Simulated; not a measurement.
# C4W8, a composed functional: a self-consistent calculation at fixed positions

Program: an electronic-structure code (development build), plane waves with its own PAW datasets. The cell is a known structure type with other elements put in, then strained and with its atoms displaced. It was generated, and needn't be a real material.

## Input

Lengths are in Å, energies in eV and positions fractional. Keys for the starting density, mixing and convergence are left out.

```yaml
crystal:
  lattice:
    - [4.815847, 0.013974, -0.094957]
    - [0.017781, 5.910707, -0.029503]
    - [-0.104483, -0.025512, 4.98556]
  atoms:
    - { symbol: C, position: [0.003144, 0.391368, 0.232893] }
    - { symbol: C, position: [0.525647, 0.104041, 0.697964] }
    - { symbol: C, position: [0.014057, 0.639049, 0.767397] }
    - { symbol: C, position: [0.453606, 0.860231, 0.23299] }
    - { symbol: W, position: [0.268331, 0.143814, 0.067435] }
    - { symbol: W, position: [0.266796, 0.387332, 0.559753] }
    - { symbol: W, position: [0.805584, 0.360458, 0.915459] }
    - { symbol: W, position: [0.773102, 0.108933, 0.366647] }
    - { symbol: W, position: [0.769741, 0.886261, 0.940601] }
    - { symbol: W, position: [0.726648, 0.64018, 0.418697] }
    - { symbol: W, position: [0.256695, 0.578208, 0.076972] }
    - { symbol: W, position: [0.223226, 0.836315, 0.59766] }
kpoints:
  mp_grid: { grid: [4, 3, 4], shift: [0.5, 0.0, 0.0] }
magnetization:
  spin_polarized: false
scf:
  occupations: { method: methfessel_paxton, width: 0.0217 }
  lower_state_search: "off"
hamiltonian:
  pseudopotentials: { kind: paw }
  xc: { exchange: r2scan, correlation: pbe }
basis:
  ecutwfc: 500
```

## Result

- Free energy: -84162.8251 eV per cell, -7013.5688 eV per atom (its zero depends on the PAW datasets)
- Energy extrapolated to zero smearing: -84162.8250 eV per cell
- Valence electrons: 128
- k-points at the start of the run: 24
- Spin: not polarised

Electrons near each atom are the smooth valence density's integral over a sphere (radii in Å: C 1.06, W 1.40). The spheres may overlap, only waves up to 11 Å⁻¹ are summed, and the values aren't ionic charges.

| Atom | Electrons |
|---|---|
| C 1 | 4.91 |
| C 2 | 4.18 |
| C 3 | 4.84 |
| C 4 | 4.39 |
| W 5 | 13.03 |
| W 6 | 13.00 |
| W 7 | 13.28 |
| W 8 | 13.00 |
| W 9 | 13.03 |
| W 10 | 12.91 |
| W 11 | 13.62 |
| W 12 | 13.24 |

Long-wave Fourier components of the smooth valence density, as its integral over the cell times exp(-iG·r), in electrons:

| h k l | d, Å | Re | Im |
|---|---|---|---|
| 0 1 0 | 5.910 | -2.90 | 0.06 |
| 0 0 1 | 4.982 | 3.34 | -3.42 |
| 1 0 0 | 4.813 | 4.14 | -1.48 |
| 0 1 -1 | 3.828 | 4.35 | -5.11 |
| 0 1 1 | 3.791 | -1.55 | -6.25 |
| 1 1 0 | 3.742 | -6.46 | 6.46 |
| 1 -1 0 | 3.722 | -5.37 | 8.34 |
| 1 0 -1 | 3.534 | 0.67 | -1.70 |
| 1 0 1 | 3.393 | 6.16 | 3.71 |
| 1 1 -1 | 3.048 | 0.32 | -2.42 |
| 1 -1 -1 | 3.018 | -12.1 | 6.05 |
| 0 2 0 | 2.955 | 0.16 | 0.64 |
| 1 -1 1 | 2.946 | 7.27 | -1.13 |
| 1 1 1 | 2.939 | -8.27 | 1.43 |

This state isn't known to be the ground state.
